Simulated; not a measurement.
# Cd2Si2Li4S8, r2SCAN: a self-consistent calculation at fixed positions

Program: an electronic-structure code (development build), plane waves with its own PAW datasets. The cell is a slab in vacuum. It was generated, and needn't be a real material.

## Input

Lengths are in Å, energies in eV and positions fractional. Keys for the starting density, mixing and convergence are left out.

```yaml
crystal:
  lattice:
    - [7.891952, 0.0, 0.0]
    - [-0.184073, 6.985744, 0.0]
    - [0.0, 0.0, 21.18614243]
  atoms:
    - { symbol: Cd, position: [0.935823, 0.811791, 0.59568131] }
    - { symbol: Cd, position: [0.487905, 0.143759, 0.44795456] }
    - { symbol: Si, position: [0.463128, 0.791181, 0.59879435] }
    - { symbol: Si, position: [0.983124, 0.151237, 0.45349397] }
    - { symbol: Li, position: [0.744973, 0.661659, 0.45162517] }
    - { symbol: Li, position: [0.698945, 0.31235, 0.59828116] }
    - { symbol: Li, position: [0.234357, 0.643144, 0.45166794] }
    - { symbol: Li, position: [0.202281, 0.295811, 0.59770826] }
    - { symbol: S, position: [0.991572, 0.849012, 0.41286867] }
    - { symbol: S, position: [0.472457, 0.116633, 0.56380045] }
    - { symbol: S, position: [0.680375, 0.664699, 0.55727016] }
    - { symbol: S, position: [0.754745, 0.328389, 0.40948531] }
    - { symbol: S, position: [0.238358, 0.649707, 0.5598918] }
    - { symbol: S, position: [0.197742, 0.332526, 0.41497227] }
    - { symbol: S, position: [0.502175, 0.789956, 0.40120565] }
    - { symbol: S, position: [0.955164, 0.159966, 0.55595329] }
kpoints:
  mp_grid: { grid: [3, 3, 1], shift: [0.0, 0.5, 0.0] }
magnetization:
  spin_polarized: false
scf:
  occupations: { method: methfessel_paxton, width: 0.0282 }
  lower_state_search: "off"
hamiltonian:
  pseudopotentials: { kind: paw }
  xc: r2scan
efield:
  axis: 3
  dipole_correction: true
  amplitude: 0.213
basis:
  ecutwfc: 500
```

## Result

- Free energy: -25890.8681 eV per cell, -1618.1793 eV per atom (its zero depends on the PAW datasets)
- Energy extrapolated to zero smearing: -25890.8683 eV per cell
- Valence electrons: 108
- k-points at the start of the run: 5
- Spin: not polarised

Electrons near each atom are the smooth valence density's integral over a sphere (radii in Å: Cd 1.40, Si 1.40, Li 1.40, S 1.32). The spheres may overlap, only waves up to 11 Å⁻¹ are summed, and the values aren't ionic charges.

| Atom | Electrons |
|---|---|
| Cd 1 | 18.64 |
| Cd 2 | 18.65 |
| Si 3 | 3.41 |
| Si 4 | 3.42 |
| Li 5 | 2.93 |
| Li 6 | 2.64 |
| Li 7 | 2.90 |
| Li 8 | 2.61 |
| S 9 | 5.20 |
| S 10 | 5.34 |
| S 11 | 5.47 |
| S 12 | 5.20 |
| S 13 | 5.36 |
| S 14 | 5.27 |
| S 15 | 5.07 |
| S 16 | 5.45 |

Long-wave Fourier components of the smooth valence density, as its integral over the cell times exp(-iG·r), in electrons:

| h k l | d, Å | Re | Im |
|---|---|---|---|
| 0 0 1 | 21.186 | -94.4 | 3.13 |
| 0 0 2 | 10.593 | 58.9 | -4.27 |
| 1 0 0 | 7.889 | -1.63 | 6.13 |
| 1 0 1 | 7.393 | -0.44 | 6.11 |
| 1 0 -1 | 7.393 | 6.24 | -15.9 |
| 0 0 3 | 7.062 | -15.3 | 2.28 |
| 0 1 0 | 6.986 | 16.5 | 3.52 |
| 0 1 1 | 6.634 | -27.0 | -0.33 |
| 0 1 -1 | 6.634 | -2.31 | -2.09 |
| 1 0 2 | 6.327 | -0.52 | -17.2 |
| 1 0 -2 | 6.327 | -11.8 | 20.6 |
| 0 1 2 | 5.832 | 30.6 | -5.13 |
| 0 1 -2 | 5.832 | -10.9 | -3.62 |
| 1 -1 0 | 5.300 | 2.62 | -16.9 |

This state isn't known to be the ground state.
